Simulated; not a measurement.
# NiMn3N, PBE: a self-consistent calculation at fixed positions

Program: an electronic-structure code (development build), plane waves with its own PAW datasets. The cell is a known structure type with other elements put in, then strained and with its atoms displaced. It was generated, and needn't be a real material.

## Input

Lengths are in Å, energies in eV and positions fractional. Keys for the starting density, mixing and convergence are left out.

```yaml
crystal:
  lattice:
    - [3.812029, 0.029414, 0.00662]
    - [0.029414, 3.811429, 0.01142]
    - [0.00662, 0.01142, 3.734095]
  atoms:
    - { symbol: Ni, position: [0.978261, 0.996937, 0.972741] }
    - { symbol: Mn, position: [0.989343, 0.464724, 0.504619] }
    - { symbol: Mn, position: [0.505947, 0.953569, 0.585898] }
    - { symbol: Mn, position: [0.479082, 0.489436, 0.954941] }
    - { symbol: "N", position: [0.539956, 0.514065, 0.503771] }
kpoints:
  mp_grid: { grid: [5, 5, 5], shift: [0.5, 0.0, 0.0] }
magnetization:
  spin_polarized: false
scf:
  occupations: { method: fermi_dirac }
  lower_state_search: "off"
hamiltonian:
  pseudopotentials: { kind: paw }
  xc: pbe
basis:
  ecutwfc: 420
```

## Result

- Free energy: -17919.2203 eV per cell, -3583.8441 eV per atom (its zero depends on the PAW datasets)
- Energy extrapolated to zero smearing: -17919.0959 eV per cell
- Valence electrons: 68
- k-points at the start of the run: 63
- Spin: not polarised

Electrons near each atom are the smooth valence density's integral over a sphere (radii in Å: Ni 1.38, Mn 1.40, N 1.02). The spheres may overlap, only waves up to 11 Å⁻¹ are summed, and the values aren't ionic charges.

| Atom | Electrons |
|---|---|
| Ni 1 | 17.76 |
| Mn 2 | 15.40 |
| Mn 3 | 15.59 |
| Mn 4 | 15.65 |
| N 5 | 5.54 |

Long-wave Fourier components of the smooth valence density, as the integral over the cell of the density times exp(-iG·r), in electrons:

| h k l | d, Å | Re | Im |
|---|---|---|---|
| 1 0 0 | 3.812 | -0.54 | 2.70 |
| 0 1 0 | 3.811 | -0.80 | 0.67 |
| 0 0 1 | 3.734 | 0.43 | 12.3 |
| 1 1 0 | 2.716 | 6.41 | -2.42 |
| 0 1 1 | 2.675 | 6.60 | 2.93 |
| 1 -1 0 | 2.675 | 6.64 | 6.28 |
| 1 0 1 | 2.672 | 4.69 | -6.52 |
| 1 0 -1 | 2.663 | 5.00 | 4.04 |
| 0 1 -1 | 2.659 | 9.07 | -4.78 |
| 1 1 1 | 2.204 | 31.4 | 8.14 |
| 1 1 -1 | 2.189 | 30.4 | 8.25 |
| 1 -1 -1 | 2.176 | 32.6 | -1.37 |
| 1 -1 1 | 2.172 | 29.0 | -1.24 |
| 2 0 0 | 1.906 | 32.3 | 4.03 |

This state isn't known to be the ground state. Spin polarisation was switched off, and a magnetic state may lie much lower.
